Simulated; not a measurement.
# AuGd2Si4Al6, PBE: a self-consistent calculation at fixed positions

Program: an electronic-structure code (development build), plane waves with its own PAW datasets. The cell is strained, with displaced atoms. It was generated, and needn't be a real material.

## Input

Lengths are in Å, energies in eV and positions fractional. Keys for the starting density, mixing and convergence are left out.

```yaml
crystal:
  lattice:
    - [4.254397, 0.012555, 0.012138]
    - [-2.116326, 3.665856, -0.037145]
    - [-2.074545, 1.072815, 17.037397]
  atoms:
    - { symbol: Au, position: [0.984015, 0.005242, 0.998086] }
    - { symbol: Gd, position: [0.458822, 0.59857, 0.296194] }
    - { symbol: Gd, position: [0.601493, 0.480839, 0.696258] }
    - { symbol: Si, position: [0.130456, 0.837234, 0.408373] }
    - { symbol: Si, position: [0.85227, 0.172041, 0.598517] }
    - { symbol: Si, position: [0.731023, 0.245626, 0.198815] }
    - { symbol: Si, position: [0.249545, 0.730061, 0.79903] }
    - { symbol: Al, position: [0.797974, 0.1746, 0.44948] }
    - { symbol: Al, position: [0.194902, 0.806566, 0.556768] }
    - { symbol: Al, position: [0.697439, 0.346515, 0.054764] }
    - { symbol: Al, position: [0.325486, 0.683651, 0.953609] }
    - { symbol: Al, position: [0.047199, 0.933666, 0.157075] }
    - { symbol: Al, position: [0.944053, 0.039184, 0.848385] }
kpoints:
  mp_grid: { grid: [5, 5, 1], shift: [0.0, 0.0, 0.5] }
magnetization:
  spin_polarized: false
scf:
  occupations: { method: fermi_dirac }
  lower_state_search: "off"
hamiltonian:
  pseudopotentials: { kind: paw }
  xc: pbe
basis:
  ecutwfc: 420
```

## Result

- Free energy: -37572.8116 eV per cell, -2890.2163 eV per atom (its zero depends on the PAW datasets)
- Energy extrapolated to zero smearing: -37571.9095 eV per cell
- Valence electrons: 89
- k-points at the start of the run: 13
- Spin: not polarised

Electrons near each atom are the smooth valence density's integral over a sphere (radii in Å: Au 1.40, Gd 1.40, Si 1.40, Al 1.40). The spheres may overlap, only waves up to 11 Å⁻¹ are summed, and the values aren't ionic charges.

| Atom | Electrons |
|---|---|
| Au 1 | 18.20 |
| Gd 2 | 15.85 |
| Gd 3 | 15.88 |
| Si 4 | 3.42 |
| Si 5 | 3.50 |
| Si 6 | 3.51 |
| Si 7 | 3.39 |
| Al 8 | 2.11 |
| Al 9 | 2.15 |
| Al 10 | 2.20 |
| Al 11 | 2.21 |
| Al 12 | 2.11 |
| Al 13 | 2.10 |

Long-wave Fourier components of the smooth valence density, as its integral over the cell times exp(-iG·r), in electrons:

| h k l | d, Å | Re | Im |
|---|---|---|---|
| 0 0 1 | 17.052 | 7.08 | 0.03 |
| 0 0 2 | 8.526 | -6.03 | -1.33 |
| 0 0 3 | 5.684 | 33.8 | 2.29 |
| 0 0 4 | 4.263 | 20.6 | 1.85 |
| 1 0 0 | 3.680 | -4.33 | 5.83 |
| 0 1 0 | 3.667 | -5.27 | 5.44 |
| 1 -1 -1 | 3.659 | -4.37 | 1.05 |
| 1 0 -1 | 3.655 | 25.3 | -2.52 |
| 1 -1 0 | 3.641 | 24.2 | 2.68 |
| 0 1 1 | 3.626 | 24.2 | -3.82 |
| 0 1 -1 | 3.545 | 12.1 | 0.09 |
| 1 0 1 | 3.543 | 10.3 | 2.19 |
| 1 -1 -2 | 3.517 | 9.95 | 0.87 |
| 1 0 -2 | 3.476 | 20.5 | -1.77 |

This state isn't known to be the ground state.
